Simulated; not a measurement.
# S2Ce2, PBE +U: a self-consistent calculation at fixed positions

Program: an electronic-structure code (development build), plane waves with its own PAW datasets. The cell is a known structure type with other elements put in, at an estimated volume. It was generated, and needn't be a real material.

## Input

Lengths are in Å, energies in eV and positions fractional. Keys for the starting density, mixing and convergence are left out.

```yaml
crystal:
  lattice:
    - [0.0, 5.622154, 5.622154]
    - [2.811077, 0.0, 2.811077]
    - [2.811077, 2.811077, 0.0]
  atoms:
    - { symbol: S, position: [0.25, 0.5, 0.5], spin: 0.0 }
    - { symbol: S, position: [0.75, 0.5, 0.5], spin: 0.0 }
    - { symbol: Ce, position: [0.0, 0.0, 0.0], spin: 1.0 }
    - { symbol: Ce, position: [0.5, 0.0, 0.0], spin: 1.0 }
kpoints:
  mp_grid: { grid: [3, 6, 6], shift: [0.0, 0.0, 0.0] }
magnetization:
  spin_polarized: true
scf:
  occupations: { method: fermi_dirac }
  lower_state_search: full
hamiltonian:
  pseudopotentials: { kind: paw }
  xc: pbe
  hubbard:
    projectors: all-electron-ortho-atomic
    sites: [{ species: Ce, l: f, u_eff: 5.84 }]
basis:
  ecutwfc: 420
```

## Result

- Free energy: -14961.7230 eV per cell, -3740.4307 eV per atom (its zero depends on the PAW datasets)
- Energy extrapolated to zero smearing: -14961.7062 eV per cell
- Valence electrons: 36
- k-points at the start of the run: 56 (the crystal's symmetry wasn't imposed)
- Spin: collinear
- Total spin moment of the cell: about 0.0 μB

Electrons near each atom are the smooth valence density's integral over a sphere (radii in Å: S 1.32, Ce 1.40). The spheres may overlap, only waves up to 11 Å⁻¹ are summed, and the values aren't ionic charges. The spin moments are the program's own, from other spheres that don't overlap.

| Atom | Electrons | Spin moment, μB |
|---|---|---|
| S 1 | 5.57 | 0.00 |
| S 2 | 5.57 | 0.00 |
| Ce 3 | 9.44 | -0.98 |
| Ce 4 | 9.44 | 0.98 |

Long-wave Fourier components of the smooth valence density, as its integral over the cell times exp(-iG·r), in electrons:

| h k l | d, Å | Re | Im |
|---|---|---|---|
| 0 0 1 | 3.246 | 4.36 | 0.00 |
| 0 1 0 | 3.246 | 4.36 | 0.00 |
| 2 0 0 | 3.246 | 4.36 | 0.00 |
| 2 1 1 | 3.246 | 4.36 | 0.00 |
| 0 1 1 | 2.811 | 12.9 | 0.00 |
| 2 0 1 | 2.811 | 12.9 | 0.00 |
| 2 1 0 | 2.811 | 12.9 | 0.00 |
| 0 1 -1 | 1.988 | 4.58 | 0.00 |
| 2 0 -1 | 1.988 | 4.58 | 0.00 |
| 2 1 2 | 1.988 | 4.47 | 0.00 |
| 2 2 1 | 1.988 | 4.58 | 0.00 |
| 2 -1 0 | 1.988 | 4.47 | 0.00 |
| 4 1 1 | 1.988 | 4.58 | 0.00 |
| 0 1 2 | 1.695 | 0.55 | 0.00 |

This state isn't known to be the ground state. An open f shell has many self-consistent states, and a run often ends in a higher one.
